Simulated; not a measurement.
# Ir2Nb2, a composed functional: a self-consistent calculation at fixed positions

Program: an electronic-structure code (development build), plane waves with its own PAW datasets. The cell is a crystal's, with a point defect. It was generated, and needn't be a real material.

## Input

Lengths are in Å, energies in eV and positions fractional. Keys for the starting density, mixing and convergence are left out.

```yaml
crystal:
  lattice:
    - [3.962564, 0.040124, 0.036156]
    - [0.040124, 3.989348, 0.03441]
    - [0.034648, 0.032974, 3.866748]
  atoms:
    - { symbol: Ir, position: [0.966591, 0.466792, 0.499248] }
    - { symbol: Nb, position: [0.474803, 0.975323, 0.499553] }
    - { symbol: Ir, position: [0.577066, 0.463512, 0.020759] }
    - { symbol: Nb, position: [0.013782, 0.987856, 0.971181] }
kpoints:
  mp_grid: { grid: [5, 5, 5], shift: [0.0, 0.5, 0.5] }
magnetization:
  spin_polarized: false
scf:
  occupations: { method: fermi_dirac, width: 0.0384 }
  lower_state_search: "off"
hamiltonian:
  pseudopotentials: { kind: paw }
  xc: { exchange: r2scan, correlation: pbe }
basis:
  ecutwfc: 500
```

## Result

- Free energy: -33020.2175 eV per cell, -8255.0544 eV per atom (its zero depends on the PAW datasets)
- Energy extrapolated to zero smearing: -33020.2079 eV per cell
- Valence electrons: 60
- k-points at the start of the run: 63
- Spin: not polarised

Electrons near each atom are the smooth valence density's integral over a sphere (radii in Å: Ir 1.40, Nb 1.40). The spheres may overlap, only waves up to 11 Å⁻¹ are summed, and the values aren't ionic charges.

| Atom | Electrons |
|---|---|
| Ir 1 | 16.43 |
| Nb 2 | 11.67 |
| Ir 3 | 16.44 |
| Nb 4 | 11.75 |

Long-wave Fourier components of the smooth valence density, as its integral over the cell times exp(-iG·r), in electrons:

| h k l | d, Å | Re | Im |
|---|---|---|---|
| 0 1 0 | 3.988 | -6.77 | -3.39 |
| 1 0 0 | 3.962 | 1.24 | 6.21 |
| 0 0 1 | 3.866 | -0.24 | -0.10 |
| 1 1 0 | 2.839 | 0.82 | -8.26 |
| 0 1 1 | 2.800 | -0.29 | 1.66 |
| 1 0 1 | 2.792 | -4.25 | 5.03 |
| 1 -1 0 | 2.783 | -2.32 | -7.07 |
| 0 1 -1 | 2.753 | 0.44 | -2.95 |
| 1 0 -1 | 2.742 | -5.55 | 0.63 |
| 1 1 1 | 2.316 | 22.6 | 2.56 |
| 1 1 -1 | 2.262 | 22.2 | 2.46 |
| 1 -1 1 | 2.259 | 20.8 | -5.05 |
| 1 -1 -1 | 2.258 | 21.6 | -5.39 |
| 0 2 0 | 1.994 | 17.3 | 6.45 |

This state isn't known to be the ground state.
